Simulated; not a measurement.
# DyRu2Si2, a composed functional: a self-consistent calculation at fixed positions

Program: an electronic-structure code (development build), plane waves with its own PAW datasets. The cell matches entry 1527149 of the Crystallography Open Database, at 0.988 times its volume per atom.

## Input

Lengths are in Å, energies in eV and positions fractional. Keys for the starting density, mixing and convergence are left out.

```yaml
crystal:
  lattice:
    - [0.0, 4.114309, 0.0]
    - [4.114309, 0.0, 0.0]
    - [2.057154, 2.057154, -4.68101]
  atoms:
    - { symbol: Dy, position: [0.0, 0.0, 0.0] }
    - { symbol: Ru, position: [0.75, 0.25, 0.5] }
    - { symbol: Ru, position: [0.25, 0.75, 0.5] }
    - { symbol: Si, position: [0.354, 0.354, 0.292] }
    - { symbol: Si, position: [0.646, 0.646, 0.708] }
kpoints:
  mp_grid: { grid: [5, 5, 4], shift: [0.0, 0.0, 0.5] }
magnetization:
  spin_polarized: false
scf:
  occupations: { method: fermi_dirac, width: 0.0234 }
  lower_state_search: standard
hamiltonian:
  pseudopotentials: { kind: paw }
  xc: { exchange: r2scan, correlation: pbe }
basis:
  ecutwfc: 500
```

## Result

- Free energy: -23674.1055 eV per cell, -4734.8211 eV per atom (its zero depends on the PAW datasets)
- Energy extrapolated to zero smearing: -23674.0896 eV per cell
- Valence electrons: 60
- k-points at the start of the run: 50 (the crystal's symmetry wasn't imposed)
- Spin: not polarised

Electrons near each atom are the smooth valence density's integral over a sphere (radii in Å: Dy 1.40, Ru 1.40, Si 1.40). The spheres may overlap, only waves up to 11 Å⁻¹ are summed, and the values aren't ionic charges.

| Atom | Electrons |
|---|---|
| Dy 1 | 17.81 |
| Ru 2 | 15.80 |
| Ru 3 | 15.80 |
| Si 4 | 4.34 |
| Si 5 | 4.34 |

Long-wave Fourier components of the smooth valence density, as its integral over the cell times exp(-iG·r), in electrons:

| h k l | d, Å | Re | Im |
|---|---|---|---|
| 0 0 1 | 4.681 | -11.1 | 0.00 |
| 0 1 0 | 3.767 | 12.3 | 0.00 |
| 1 0 0 | 3.767 | 12.3 | 0.00 |
| 0 1 1 | 3.767 | 12.3 | 0.00 |
| 1 0 1 | 3.767 | 12.3 | 0.00 |
| 1 -1 0 | 2.909 | -4.60 | 0.00 |
| 1 1 1 | 2.909 | -4.60 | 0.00 |
| 0 1 -1 | 2.486 | 11.9 | 0.00 |
| 1 0 -1 | 2.486 | 11.9 | 0.00 |
| 0 1 2 | 2.486 | 11.9 | 0.00 |
| 1 0 2 | 2.486 | 11.9 | 0.00 |
| 1 1 0 | 2.471 | 26.2 | 0.00 |
| 1 -1 1 | 2.471 | 26.2 | 0.00 |
| 1 -1 -1 | 2.471 | 26.2 | 0.00 |

This state isn't known to be the ground state.
